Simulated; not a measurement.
# Ru3Mn12N4, a composed functional: a self-consistent calculation at fixed positions

Program: an electronic-structure code (development build), plane waves with its own PAW datasets. The cell is a crystal's, with a point defect. It was generated, and needn't be a real material.

## Input

Lengths are in Å, energies in eV and positions fractional. Keys for the starting density, mixing and convergence are left out.

```yaml
crystal:
  lattice:
    - [3.856575, 0.030212, -3.908906]
    - [0.04591, 7.773905, -0.014514]
    - [3.835333, 0.015698, 3.887664]
  atoms:
    - { symbol: Ru, position: [0.002588, 0.506064, 0.984913] }
    - { symbol: Ru, position: [0.496788, 0.008592, 0.502332] }
    - { symbol: Ru, position: [0.482549, 0.499917, 0.500439] }
    - { symbol: Mn, position: [0.242664, 0.234587, 0.742687] }
    - { symbol: Mn, position: [0.260859, 0.765011, 0.733603] }
    - { symbol: Mn, position: [0.777901, 0.250276, 0.25157] }
    - { symbol: Mn, position: [0.748275, 0.749876, 0.237832] }
    - { symbol: Mn, position: [0.98601, 0.98953, 0.499406] }
    - { symbol: Mn, position: [0.009258, 0.497901, 0.489363] }
    - { symbol: Mn, position: [0.480231, 0.9909, 0.001247] }
    - { symbol: Mn, position: [0.489425, 0.498539, 0.006677] }
    - { symbol: Mn, position: [0.25009, 0.247303, 0.239202] }
    - { symbol: Mn, position: [0.251599, 0.758108, 0.257199] }
    - { symbol: Mn, position: [0.754716, 0.255603, 0.775314] }
    - { symbol: Mn, position: [0.742293, 0.759445, 0.75343] }
    - { symbol: "N", position: [0.00449, 0.25971, 0.466597] }
    - { symbol: "N", position: [0.025745, 0.749302, 0.486392] }
    - { symbol: "N", position: [0.49776, 0.252156, 0.984394] }
    - { symbol: "N", position: [0.478773, 0.747882, 0.016676] }
kpoints:
  mp_grid: { grid: [4, 3, 4], shift: [0.0, 0.0, 0.5] }
magnetization:
  spin_polarized: false
scf:
  occupations: { method: fermi_dirac }
  lower_state_search: "off"
hamiltonian:
  pseudopotentials: { kind: paw }
  xc: { exchange: r2scan, correlation: pbe }
basis:
  ecutwfc: 500
```

## Result

- Free energy: -66041.3157 eV per cell, -3475.8587 eV per atom (its zero depends on the PAW datasets)
- Energy extrapolated to zero smearing: -66040.8345 eV per cell
- Valence electrons: 248
- k-points at the start of the run: 24
- Spin: not polarised

Electrons near each atom are the smooth valence density's integral over a sphere (radii in Å: Ru 1.40, Mn 1.40, N 1.02). The spheres may overlap, only waves up to 11 Å⁻¹ are summed, and the values aren't ionic charges.

| Atom | Electrons |
|---|---|
| Ru 1 | 15.04 |
| Ru 2 | 15.08 |
| Ru 3 | 14.99 |
| Mn 4 | 14.98 |
| Mn 5 | 15.18 |
| Mn 6 | 15.30 |
| Mn 7 | 14.94 |
| Mn 8 | 14.90 |
| Mn 9 | 15.15 |
| Mn 10 | 14.96 |
| Mn 11 | 15.05 |
| Mn 12 | 15.14 |
| Mn 13 | 15.54 |
| Mn 14 | 14.93 |
| Mn 15 | 14.65 |
| N 16 | 5.35 |
| N 17 | 5.30 |
| N 18 | 5.21 |
| N 19 | 5.30 |

Long-wave Fourier components of the smooth valence density, as its integral over the cell times exp(-iG·r), in electrons:

| h k l | d, Å | Re | Im |
|---|---|---|---|
| 0 1 0 | 7.774 | -11.2 | 1.16 |
| 1 0 0 | 5.490 | -12.0 | -5.78 |
| 0 0 1 | 5.460 | -11.9 | -1.56 |
| 1 1 0 | 4.508 | -12.0 | -4.19 |
| 0 1 1 | 4.481 | -12.4 | 0.36 |
| 1 -1 0 | 4.461 | -13.6 | 3.13 |
| 0 1 -1 | 4.456 | -12.7 | -3.89 |
| 1 0 -1 | 3.898 | -27.1 | 6.14 |
| 0 2 0 | 3.887 | -27.4 | 4.84 |
| 1 0 1 | 3.846 | -27.6 | 0.55 |
| 1 1 -1 | 3.490 | -11.4 | -3.28 |
| 1 -1 -1 | 3.479 | -11.5 | -1.01 |
| 1 1 1 | 3.463 | -11.7 | -5.20 |
| 1 -1 1 | 3.431 | -6.47 | -2.42 |

This state isn't known to be the ground state.
